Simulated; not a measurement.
# Ni2O6Bi2, r2SCAN +U: a self-consistent calculation at fixed positions

Program: an electronic-structure code (development build), plane waves with its own PAW datasets. The cell is a known structure type with other elements put in, at an estimated volume. It was generated, and needn't be a real material.

## Input

Lengths are in Å, energies in eV and positions fractional. Keys for the starting density, mixing and convergence are left out.

```yaml
crystal:
  lattice:
    - [3.96786603, 0.0, 0.0]
    - [0.0, 3.96786603, 0.0]
    - [0.0, 0.0, 7.93573206]
  atoms:
    - { symbol: Ni, position: [0.0, 0.0, 0.0], spin: 3.0 }
    - { symbol: Ni, position: [0.0, 0.0, 0.5], spin: 3.0 }
    - { symbol: O, position: [0.5, 0.0, 0.0] }
    - { symbol: O, position: [0.5, 0.0, 0.5] }
    - { symbol: O, position: [0.0, 0.5, 0.0] }
    - { symbol: O, position: [0.0, 0.5, 0.5] }
    - { symbol: O, position: [0.0, 0.0, 0.25] }
    - { symbol: O, position: [0.0, 0.0, 0.75] }
    - { symbol: Bi, position: [0.5, 0.5, 0.25] }
    - { symbol: Bi, position: [0.5, 0.5, 0.75] }
kpoints:
  mp_grid: { grid: [5, 5, 3], shift: [0.0, 0.0, 0.5] }
magnetization:
  spin_polarized: true
scf:
  occupations: { method: fermi_dirac }
hamiltonian:
  pseudopotentials: { kind: paw }
  xc: r2scan
  hubbard:
    projectors: all-electron-ortho-atomic
    sites: [{ species: Ni, l: d, u_eff: 5.59 }]
basis:
  ecutwfc: 500
```

## Result

- Free energy: -39914.5049 eV per cell, -3991.4505 eV per atom (its zero depends on the PAW datasets)
- Energy extrapolated to zero smearing: -39914.4626 eV per cell
- Valence electrons: 102
- k-points at the start of the run: 12
- Spin: collinear
- Total spin moment of the cell: about 2.0 μB

Electrons near each atom are the smooth valence density's integral over a sphere (radii in Å: Ni 1.38, O 0.95, Bi 1.40). The spheres may overlap, only waves up to 11 Å⁻¹ are summed, and the values aren't ionic charges. The spin moments are the program's own, from other spheres that don't overlap.

| Atom | Electrons | Spin moment, μB |
|---|---|---|
| Ni 1 | 17.98 | 1.48 |
| Ni 2 | 17.98 | 1.48 |
| O 3 | 5.61 | -0.17 |
| O 4 | 5.61 | -0.17 |
| O 5 | 5.61 | -0.17 |
| O 6 | 5.61 | -0.17 |
| O 7 | 5.61 | -0.19 |
| O 8 | 5.61 | -0.19 |
| Bi 9 | 12.26 | 0.01 |
| Bi 10 | 12.26 | 0.01 |

Long-wave Fourier components of the smooth valence density, as the integral over the cell of the density times exp(-iG·r), in electrons:

| h k l | d, Å | Re | Im |
|---|---|---|---|
| 0 0 2 | 3.968 | 20.4 | 0.00 |
| 0 1 0 | 3.968 | 20.4 | 0.00 |
| 1 0 0 | 3.968 | 20.4 | 0.00 |
| 0 1 2 | 2.806 | 31.7 | 0.00 |
| 0 1 -2 | 2.806 | 31.7 | 0.00 |
| 1 0 2 | 2.806 | 31.7 | 0.00 |
| 1 0 -2 | 2.806 | 31.7 | 0.00 |
| 1 1 0 | 2.806 | 31.7 | 0.00 |
| 1 -1 0 | 2.806 | 31.7 | 0.00 |
| 1 1 2 | 2.291 | -9.47 | 0.00 |
| 1 1 -2 | 2.291 | -9.47 | 0.00 |
| 1 -1 2 | 2.291 | -9.47 | 0.00 |
| 1 -1 -2 | 2.291 | -9.47 | 0.00 |
| 0 0 4 | 1.984 | 47.3 | 0.00 |

This state isn't known to be the ground state.
